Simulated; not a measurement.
# Cs4Si2P4, a composed functional: a self-consistent calculation at fixed positions

Program: an electronic-structure code (development build), plane waves with its own PAW datasets. The cell is a known structure type with other elements put in, at an estimated volume, with no exact symmetry. It was generated, and needn't be a real material.

## Input

Lengths are in Å, energies in eV and positions fractional. Keys for the starting density, mixing and convergence are left out.

```yaml
crystal:
  lattice:
    - [-0.07607127, -0.13520849, 6.39934508]
    - [7.07557817, -3.79745886, 3.19436717]
    - [7.22551729, 3.93730297, -3.36781247]
  atoms:
    - { symbol: Cs, position: [0.324206, 0.030217, 0.674454] }
    - { symbol: Cs, position: [0.660673, 0.978156, 0.322416] }
    - { symbol: Cs, position: [0.171703, 0.702957, 0.029842] }
    - { symbol: Cs, position: [0.839228, 0.337304, 0.972636] }
    - { symbol: Si, position: [0.258083, 0.503095, 0.506639] }
    - { symbol: Si, position: [0.758162, 0.484894, 0.491787] }
    - { symbol: P, position: [0.371157, 0.724515, 0.452761] }
    - { symbol: P, position: [0.628673, 0.260805, 0.533565] }
    - { symbol: P, position: [0.156173, 0.431957, 0.738033] }
    - { symbol: P, position: [0.870681, 0.563873, 0.276606] }
kpoints:
  mp_grid: { grid: [4, 3, 3], shift: [0.0, 0.0, 0.5] }
magnetization:
  spin_polarized: false
scf:
  occupations: { method: fermi_dirac }
  lower_state_search: "off"
hamiltonian:
  pseudopotentials: { kind: paw }
  xc: { exchange: r2scan, correlation: pbesol }
basis:
  ecutwfc: 500
```

## Result

- Free energy: -27119.6676 eV per cell, -2711.9668 eV per atom (its zero depends on the PAW datasets)
- Energy extrapolated to zero smearing: -27119.6675 eV per cell
- Valence electrons: 64
- k-points at the start of the run: 19
- Spin: not polarised

Electrons near each atom are the smooth valence density's integral over a sphere (radii in Å: Cs 1.40, Si 1.40, P 1.39). The spheres may overlap, only waves up to 11 Å⁻¹ are summed, and the values aren't ionic charges.

| Atom | Electrons |
|---|---|
| Cs 1 | 6.71 |
| Cs 2 | 6.70 |
| Cs 3 | 6.70 |
| Cs 4 | 6.70 |
| Si 5 | 3.63 |
| Si 6 | 3.50 |
| P 7 | 4.61 |
| P 8 | 4.55 |
| P 9 | 4.54 |
| P 10 | 4.69 |

Long-wave Fourier components of the smooth valence density, as its integral over the cell times exp(-iG·r), in electrons:

| h k l | d, Å | Re | Im |
|---|---|---|---|
| 0 1 1 | 7.148 | 6.25 | 0.91 |
| 0 0 1 | 6.759 | -8.01 | -0.50 |
| 0 1 0 | 6.655 | -6.81 | -0.02 |
| 1 0 -1 | 5.888 | 0.89 | -0.54 |
| 1 1 0 | 5.786 | -1.09 | -0.53 |
| 1 1 -1 | 4.996 | -0.37 | -0.92 |
| 1 0 0 | 4.792 | -0.39 | -0.82 |
| 1 0 -2 | 4.155 | 8.81 | 0.59 |
| 0 1 2 | 4.071 | -9.71 | -0.88 |
| 1 2 0 | 4.037 | -7.07 | 2.61 |
| 0 2 1 | 4.003 | -11.4 | 2.45 |
| 1 -1 -1 | 3.991 | -6.32 | -1.89 |
| 1 1 1 | 3.970 | 7.53 | -1.01 |
| 1 -1 -2 | 3.864 | -0.96 | -0.17 |

This state isn't known to be the ground state.
